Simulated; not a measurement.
# PClBa2, PBE: a self-consistent calculation at fixed positions

Program: an electronic-structure code (development build), plane waves with its own PAW datasets. The cell matches entry 1541841 of the Crystallography Open Database, at 1.008 times its volume per atom.

## Input

Lengths are in Å, energies in eV and positions fractional. Keys for the starting density, mixing and convergence are left out.

```yaml
crystal:
  lattice:
    - [2.3218896, 1.34053903, 7.59088936]
    - [-2.3218896, 1.34053903, 7.59088936]
    - [0.0, -2.68108808, 7.59088936]
  atoms:
    - { symbol: P, position: [0.5, 0.5, 0.5] }
    - { symbol: Cl, position: [0.0, 0.0, 0.0] }
    - { symbol: Ba, position: [0.245, 0.245, 0.245] }
    - { symbol: Ba, position: [0.755, 0.755, 0.755] }
kpoints:
  mp_grid: { grid: [5, 5, 5], shift: [0.5, 0.5, 0.5] }
magnetization:
  spin_polarized: true
scf:
  occupations: { method: fermi_dirac, width: 0.0129 }
hamiltonian:
  pseudopotentials: { kind: paw }
  xc: pbe
basis:
  ecutwfc: 420
```

## Result

- Free energy: -13741.0290 eV per cell, -3435.2572 eV per atom (its zero depends on the PAW datasets)
- Energy extrapolated to zero smearing: -13741.0290 eV per cell
- Valence electrons: 32
- k-points at the start of the run: 19
- Spin: collinear, with every site's spin moment under 0.01 μB

Electrons near each atom are the smooth valence density's integral over a sphere (radii in Å: P 1.39, Cl 1.28, Ba 1.40). The spheres may overlap, only waves up to 11 Å⁻¹ are summed, and the values aren't ionic charges.

| Atom | Electrons |
|---|---|
| P 1 | 4.39 |
| Cl 2 | 6.22 |
| Ba 3 | 7.36 |
| Ba 4 | 7.36 |

Long-wave Fourier components of the smooth valence density, as its integral over the cell times exp(-iG·r), in electrons:

| h k l | d, Å | Re | Im |
|---|---|---|---|
| 1 1 1 | 7.591 | 0.11 | 0.00 |
| 0 0 1 | 3.960 | 2.11 | 0.00 |
| 1 0 0 | 3.960 | 2.11 | 0.00 |
| 0 1 0 | 3.960 | 2.11 | 0.00 |
| 2 2 2 | 3.795 | -2.18 | 0.00 |
| 1 0 1 | 3.792 | -2.26 | 0.00 |
| 0 1 1 | 3.792 | -2.26 | 0.00 |
| 1 1 0 | 3.792 | -2.26 | 0.00 |
| 1 1 2 | 3.285 | 14.2 | 0.00 |
| 2 1 1 | 3.285 | 14.2 | 0.00 |
| 1 2 1 | 3.285 | 14.2 | 0.00 |
| 2 1 2 | 3.015 | 2.79 | 0.00 |
| 1 2 2 | 3.015 | 2.79 | 0.00 |
| 2 2 1 | 3.015 | 2.79 | 0.00 |

This state isn't known to be the ground state.
